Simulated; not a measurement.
# Pd2IrGa3, PBE: a self-consistent calculation at fixed positions

Program: an electronic-structure code (development build), plane waves with its own PAW datasets. The cell is a known structure type with other elements put in, then strained and with its atoms displaced. It was generated, and needn't be a real material.

## Input

Lengths are in Å, energies in eV and positions fractional. Keys for the starting density, mixing and convergence are left out.

```yaml
crystal:
  lattice:
    - [4.984202, 0.03111, 0.012319]
    - [-2.465159, 4.336415, 0.013272]
    - [0.009711, 0.017686, 4.006929]
  atoms:
    - { symbol: Pd, position: [0.306817, 0.601317, 0.964949] }
    - { symbol: Pd, position: [0.611379, 0.276597, 0.06529] }
    - { symbol: Ir, position: [0.026123, 0.024327, 0.992111] }
    - { symbol: Ga, position: [0.492561, 0.998147, 0.476359] }
    - { symbol: Ga, position: [0.511223, 0.538478, 0.52845] }
    - { symbol: Ga, position: [0.028074, 0.482812, 0.495101] }
kpoints:
  mp_grid: { grid: [4, 4, 5], shift: [0.0, 0.5, 0.5] }
magnetization:
  spin_polarized: false
scf:
  occupations: { method: fermi_dirac }
  lower_state_search: "off"
hamiltonian:
  pseudopotentials: { kind: paw }
  xc: pbe
basis:
  ecutwfc: 420
```

## Result

- Free energy: -37226.3859 eV per cell, -6204.3977 eV per atom (its zero depends on the PAW datasets)
- Energy extrapolated to zero smearing: -37226.3313 eV per cell
- Valence electrons: 92
- k-points at the start of the run: 40
- Spin: not polarised

Electrons near each atom are the smooth valence density's integral over a sphere (radii in Å: Pd 1.40, Ir 1.40, Ga 1.40). The spheres may overlap, only waves up to 11 Å⁻¹ are summed, and the values aren't ionic charges.

| Atom | Electrons |
|---|---|
| Pd 1 | 18.05 |
| Pd 2 | 17.94 |
| Ir 3 | 15.80 |
| Ga 4 | 12.98 |
| Ga 5 | 12.90 |
| Ga 6 | 12.67 |

Long-wave Fourier components of the smooth valence density, as its integral over the cell times exp(-iG·r), in electrons:

| h k l | d, Å | Re | Im |
|---|---|---|---|
| 0 1 0 | 4.352 | -11.4 | -6.15 |
| 1 0 0 | 4.348 | -14.0 | -8.01 |
| 1 -1 0 | 4.302 | -8.61 | 5.72 |
| 0 0 1 | 4.007 | 8.05 | -1.92 |
| 0 1 1 | 2.961 | 1.09 | -9.93 |
| 1 0 1 | 2.959 | 11.8 | -1.35 |
| 0 1 -1 | 2.935 | 13.9 | -3.05 |
| 1 0 -1 | 2.934 | 1.26 | -6.54 |
| 1 -1 -1 | 2.932 | 16.7 | -7.43 |
| 1 -1 1 | 2.932 | 3.39 | 3.18 |
| 1 1 0 | 2.521 | 15.2 | 6.87 |
| 1 -2 0 | 2.494 | 16.9 | -14.9 |
| 2 -1 0 | 2.492 | 19.8 | 4.51 |
| 0 2 0 | 2.176 | 22.0 | -9.01 |

This state isn't known to be the ground state.
